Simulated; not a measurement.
# Gd3Ag3Ge3, PBE: a self-consistent calculation at fixed positions

Program: an electronic-structure code (development build), plane waves with its own PAW datasets. The cell is disordered. It was generated, and needn't be a real material.

## Input

Lengths are in Å, energies in eV and positions fractional. Keys for the starting density, mixing and convergence are left out.

```yaml
crystal:
  lattice:
    - [6.267446, -0.021432, -0.134989]
    - [0.102237, 6.588142, -0.265104]
    - [-1.220779, 0.529434, 5.200157]
  atoms:
    - { symbol: Gd, position: [0.066575, 0.24443, 0.376273] }
    - { symbol: Gd, position: [0.437901, 0.57588, 0.292994] }
    - { symbol: Gd, position: [0.57472, 0.83376, 0.813017] }
    - { symbol: Ag, position: [0.67201, 0.99847, 0.33245] }
    - { symbol: Ag, position: [0.048574, 0.721585, 0.818634] }
    - { symbol: Ag, position: [0.620068, 0.342181, 0.906983] }
    - { symbol: Ge, position: [0.268971, 0.999277, 0.072874] }
    - { symbol: Ge, position: [0.177513, 0.345813, 0.895746] }
    - { symbol: Ge, position: [0.898133, 0.661182, 0.333931] }
kpoints:
  mp_grid: { grid: [3, 3, 4], shift: [0.5, 0.5, 0.0] }
magnetization:
  spin_polarized: false
scf:
  occupations: { method: fermi_dirac }
  lower_state_search: "off"
hamiltonian:
  pseudopotentials: { kind: paw }
  xc: pbe
basis:
  ecutwfc: 420
```

## Result

- Free energy: -63633.0621 eV per cell, -7070.3402 eV per atom (its zero depends on the PAW datasets)
- Energy extrapolated to zero smearing: -63631.8154 eV per cell
- Valence electrons: 153
- k-points at the start of the run: 19
- Spin: not polarised

Electrons near each atom are the smooth valence density's integral over a sphere (radii in Å: Gd 1.40, Ag 1.40, Ge 1.40). The spheres may overlap, only waves up to 11 Å⁻¹ are summed, and the values aren't ionic charges.

| Atom | Electrons |
|---|---|
| Gd 1 | 15.92 |
| Gd 2 | 15.93 |
| Gd 3 | 15.91 |
| Ag 4 | 18.21 |
| Ag 5 | 18.19 |
| Ag 6 | 17.98 |
| Ge 7 | 13.11 |
| Ge 8 | 13.08 |
| Ge 9 | 12.90 |

Long-wave Fourier components of the smooth valence density, as its integral over the cell times exp(-iG·r), in electrons:

| h k l | d, Å | Re | Im |
|---|---|---|---|
| 0 1 0 | 6.581 | -2.04 | 8.12 |
| 1 0 0 | 6.070 | -3.85 | 0.16 |
| 0 0 1 | 5.189 | 18.3 | -9.68 |
| 1 0 -1 | 4.545 | -14.8 | -15.9 |
| 1 1 0 | 4.525 | -17.0 | 5.92 |
| 1 -1 0 | 4.401 | 2.02 | 7.88 |
| 0 1 1 | 4.202 | -8.45 | -11.3 |
| 0 1 -1 | 3.959 | 3.88 | 2.43 |
| 1 -1 -1 | 3.798 | -21.7 | -15.2 |
| 1 1 -1 | 3.684 | 16.4 | -2.06 |
| 1 0 1 | 3.533 | -7.32 | -11.8 |
| 0 2 0 | 3.291 | -12.8 | 8.25 |
| 1 1 1 | 3.191 | -1.51 | -1.70 |
| 1 -1 1 | 3.040 | 9.44 | -31.9 |

This state isn't known to be the ground state.
